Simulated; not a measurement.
# PdC2N2S2, PBE: a self-consistent calculation at fixed positions

Program: an electronic-structure code (development build), plane waves with its own PAW datasets. The cell is a known structure type with other elements put in, at an estimated volume. It was generated, and needn't be a real material.

## Input

Lengths are in Å, energies in eV and positions fractional. Keys for the starting density, mixing and convergence are left out.

```yaml
crystal:
  lattice:
    - [3.903775, 0.0, 0.0]
    - [1.655353, 5.171099, 0.0]
    - [0.519628, 1.101651, 5.924906]
  atoms:
    - { symbol: Pd, position: [0.0, 0.0, 0.0] }
    - { symbol: C, position: [0.22451, 0.51547, 0.78756] }
    - { symbol: C, position: [0.77549, 0.48453, 0.21244] }
    - { symbol: "N", position: [0.84415, 0.28463, 0.15861] }
    - { symbol: "N", position: [0.15585, 0.71537, 0.84139] }
    - { symbol: S, position: [0.32667, 0.22294, 0.71543] }
    - { symbol: S, position: [0.67333, 0.77706, 0.28457] }
kpoints:
  mp_grid: { grid: [5, 4, 3], shift: [0.5, 0.5, 0.0] }
magnetization:
  spin_polarized: false
scf:
  occupations: { method: gaussian, width: 0.0381 }
  lower_state_search: "off"
hamiltonian:
  pseudopotentials: { kind: paw }
  xc: pbe
basis:
  ecutwfc: 420
```

## Result

- Free energy: -10044.6628 eV per cell, -1434.9518 eV per atom (its zero depends on the PAW datasets)
- Energy extrapolated to zero smearing: -10044.6628 eV per cell
- Valence electrons: 48
- k-points at the start of the run: 30
- Spin: not polarised

Electrons near each atom are the smooth valence density's integral over a sphere (radii in Å: Pd 1.40, C 1.06, N 1.02, S 1.32). The spheres may overlap, only waves up to 11 Å⁻¹ are summed, and the values aren't ionic charges.

| Atom | Electrons |
|---|---|
| Pd 1 | 17.77 |
| C 2 | 4.96 |
| C 3 | 4.96 |
| N 4 | 5.52 |
| N 5 | 5.52 |
| S 6 | 5.65 |
| S 7 | 5.65 |

Long-wave Fourier components of the smooth valence density, as its integral over the cell times exp(-iG·r), in electrons:

| h k l | d, Å | Re | Im |
|---|---|---|---|
| 0 0 1 | 5.925 | 20.3 | 0.00 |
| 0 1 0 | 5.084 | 8.47 | 0.00 |
| 0 1 1 | 4.263 | 12.0 | 0.00 |
| 1 0 0 | 3.717 | 15.3 | 0.00 |
| 0 1 -1 | 3.551 | 11.0 | 0.00 |
| 1 1 0 | 3.538 | 11.6 | 0.00 |
| 1 1 1 | 3.265 | 5.25 | 0.00 |
| 1 0 1 | 3.187 | 28.9 | 0.00 |
| 1 0 -1 | 3.111 | 0.71 | 0.00 |
| 0 0 2 | 2.962 | 0.32 | 0.00 |
| 1 1 -1 | 2.852 | 23.9 | 0.00 |
| 0 1 2 | 2.791 | 6.83 | 0.00 |
| 1 -1 0 | 2.651 | 6.98 | 0.00 |
| 0 2 0 | 2.542 | 4.66 | 0.00 |

This state isn't known to be the ground state.
